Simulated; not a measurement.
# Ir3Cu3Nd3, r2SCAN: a self-consistent calculation at fixed positions

Program: an electronic-structure code (development build), plane waves with its own PAW datasets. The cell is a known structure type with other elements put in, at an estimated volume. It was generated, and needn't be a real material.

## Input

Lengths are in Å, energies in eV and positions fractional. Keys for the starting density, mixing and convergence are left out.

```yaml
crystal:
  lattice:
    - [7.41601, 0.0, 0.0]
    - [-3.70800449, 6.42245459, 0.0]
    - [0.0, 0.0, 4.07563575]
  atoms:
    - { symbol: Ir, position: [0.3333, 0.6667, 0.5] }
    - { symbol: Ir, position: [0.6667, 0.3333, 0.5] }
    - { symbol: Cu, position: [0.2414, 0.0, 0.5] }
    - { symbol: Cu, position: [0.7586, 0.7586, 0.5] }
    - { symbol: Cu, position: [0.0, 0.2414, 0.5] }
    - { symbol: Ir, position: [0.0, 0.0, 0.0] }
    - { symbol: Nd, position: [0.58663, 0.0, 0.0] }
    - { symbol: Nd, position: [0.41337, 0.41337, 0.0] }
    - { symbol: Nd, position: [0.0, 0.58663, 0.0] }
kpoints:
  mp_grid: { grid: [3, 3, 5], shift: [0.0, 0.0, 0.0] }
magnetization:
  spin_polarized: false
scf:
  occupations: { method: gaussian, width: 0.0164 }
hamiltonian:
  pseudopotentials: { kind: paw }
  xc: r2scan
basis:
  ecutwfc: 500
```

## Result

- Free energy: -77769.2066 eV per cell, -8641.0230 eV per atom (its zero depends on the PAW datasets)
- Energy extrapolated to zero smearing: -77769.2021 eV per cell
- Valence electrons: 150
- k-points at the start of the run: 23 (the crystal's symmetry wasn't imposed)
- Spin: not polarised

Electrons near each atom are the smooth valence density's integral over a sphere (radii in Å: Ir 1.40, Cu 1.40, Nd 1.40). The spheres may overlap, only waves up to 11 Å⁻¹ are summed, and the values aren't ionic charges.

| Atom | Electrons |
|---|---|
| Ir 1 | 15.88 |
| Ir 2 | 15.88 |
| Cu 3 | 18.36 |
| Cu 4 | 18.36 |
| Cu 5 | 18.36 |
| Ir 6 | 15.85 |
| Nd 7 | 11.47 |
| Nd 8 | 11.47 |
| Nd 9 | 11.47 |

Long-wave Fourier components of the smooth valence density, as its integral over the cell times exp(-iG·r), in electrons:

| h k l | d, Å | Re | Im |
|---|---|---|---|
| 0 1 0 | 6.423 | 11.6 | 0.00 |
| 1 0 0 | 6.423 | 11.6 | 0.00 |
| 1 -1 0 | 6.423 | 11.5 | 0.00 |
| 0 0 1 | 4.076 | -35.1 | 0.00 |
| 1 1 0 | 3.708 | 11.6 | -14.2 |
| 1 -2 0 | 3.708 | 11.6 | -14.2 |
| 2 -1 0 | 3.708 | 11.6 | 14.2 |
| 0 1 1 | 3.441 | 0.14 | -0.01 |
| 0 1 -1 | 3.441 | 0.14 | 0.00 |
| 1 0 1 | 3.441 | 0.14 | 0.00 |
| 1 0 -1 | 3.441 | 0.16 | 0.00 |
| 1 -1 1 | 3.441 | 0.15 | 0.01 |
| 1 -1 -1 | 3.441 | 0.16 | 0.00 |
| 0 2 0 | 3.211 | -1.23 | 0.01 |

This state isn't known to be the ground state.
